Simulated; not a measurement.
# Sc2O4Cu2, r2SCAN +U: a self-consistent calculation at fixed positions

Program: an electronic-structure code (development build), plane waves with its own PAW datasets. The cell matches entry 1531592 of the Crystallography Open Database, at 1.024 times its volume per atom.

## Input

Lengths are in Å, energies in eV and positions fractional. Keys for the starting density, mixing and convergence are left out.

```yaml
crystal:
  lattice:
    - [3.26253635, 0.0, 0.0]
    - [-1.63126817, 2.82543813, 0.0]
    - [0.0, 0.0, 11.45884619]
  atoms:
    - { symbol: Sc, position: [0.0, 0.0, 0.0] }
    - { symbol: Sc, position: [0.0, 0.0, 0.5] }
    - { symbol: O, position: [0.3333, 0.6667, 0.0894] }
    - { symbol: O, position: [0.6666, 0.3333, 0.5894] }
    - { symbol: O, position: [0.3333, 0.6667, 0.4106] }
    - { symbol: O, position: [0.6667, 0.3334, 0.9106] }
    - { symbol: Cu, position: [0.3333, 0.6667, 0.25] }
    - { symbol: Cu, position: [0.6666, 0.3333, 0.75] }
kpoints:
  mp_grid: { grid: [6, 6, 2], shift: [0.0, 0.0, 0.5] }
magnetization:
  spin_polarized: false
scf:
  occupations: { method: fermi_dirac }
hamiltonian:
  pseudopotentials: { kind: paw }
  xc: r2scan
  hubbard: { projectors: atomic, sites: [{ species: Cu, l: d, u_eff: 3.26 }] }
basis:
  ecutwfc: 500
```

## Result

- Free energy: -19827.6405 eV per cell, -2478.4551 eV per atom (its zero depends on the PAW datasets)
- Energy extrapolated to zero smearing: -19827.6405 eV per cell
- Valence electrons: 84
- k-points at the start of the run: 36
- Spin: not polarised

Electrons near each atom are the smooth valence density's integral over a sphere (radii in Å: Sc 1.40, O 0.95, Cu 1.40). The spheres may overlap, only waves up to 11 Å⁻¹ are summed, and the values aren't ionic charges.

| Atom | Electrons |
|---|---|
| Sc 1 | 9.80 |
| Sc 2 | 9.80 |
| O 3 | 5.79 |
| O 4 | 5.79 |
| O 5 | 5.79 |
| O 6 | 5.79 |
| Cu 7 | 18.94 |
| Cu 8 | 18.94 |

Eigenvalues of the Hubbard occupation matrices (for one spin):

- Cu 7 3d: 0.91 1.00 1.00 1.00 1.00
- Cu 8 3d: 0.91 1.00 1.00 1.00 1.00

Long-wave Fourier components of the smooth valence density, as its integral over the cell times exp(-iG·r), in electrons:

| h k l | d, Å | Re | Im |
|---|---|---|---|
| 0 0 2 | 5.729 | -7.14 | 0.00 |
| 0 0 4 | 2.865 | 29.8 | 0.00 |
| 1 0 0 | 2.825 | -11.0 | -0.01 |
| 1 -1 0 | 2.825 | -11.0 | -0.01 |
| 0 1 0 | 2.825 | -11.0 | 0.00 |
| 1 0 1 | 2.743 | -32.0 | -0.01 |
| 1 0 -1 | 2.743 | 32.0 | 0.01 |
| 1 -1 1 | 2.743 | 32.0 | 0.01 |
| 1 -1 -1 | 2.743 | -32.0 | -0.01 |
| 0 1 1 | 2.743 | 32.0 | 0.00 |
| 0 1 -1 | 2.743 | -32.0 | 0.00 |
| 1 0 2 | 2.534 | 20.7 | 0.01 |
| 1 0 -2 | 2.534 | 20.7 | 0.00 |
| 1 -1 2 | 2.534 | 20.7 | 0.00 |

This state isn't known to be the ground state.
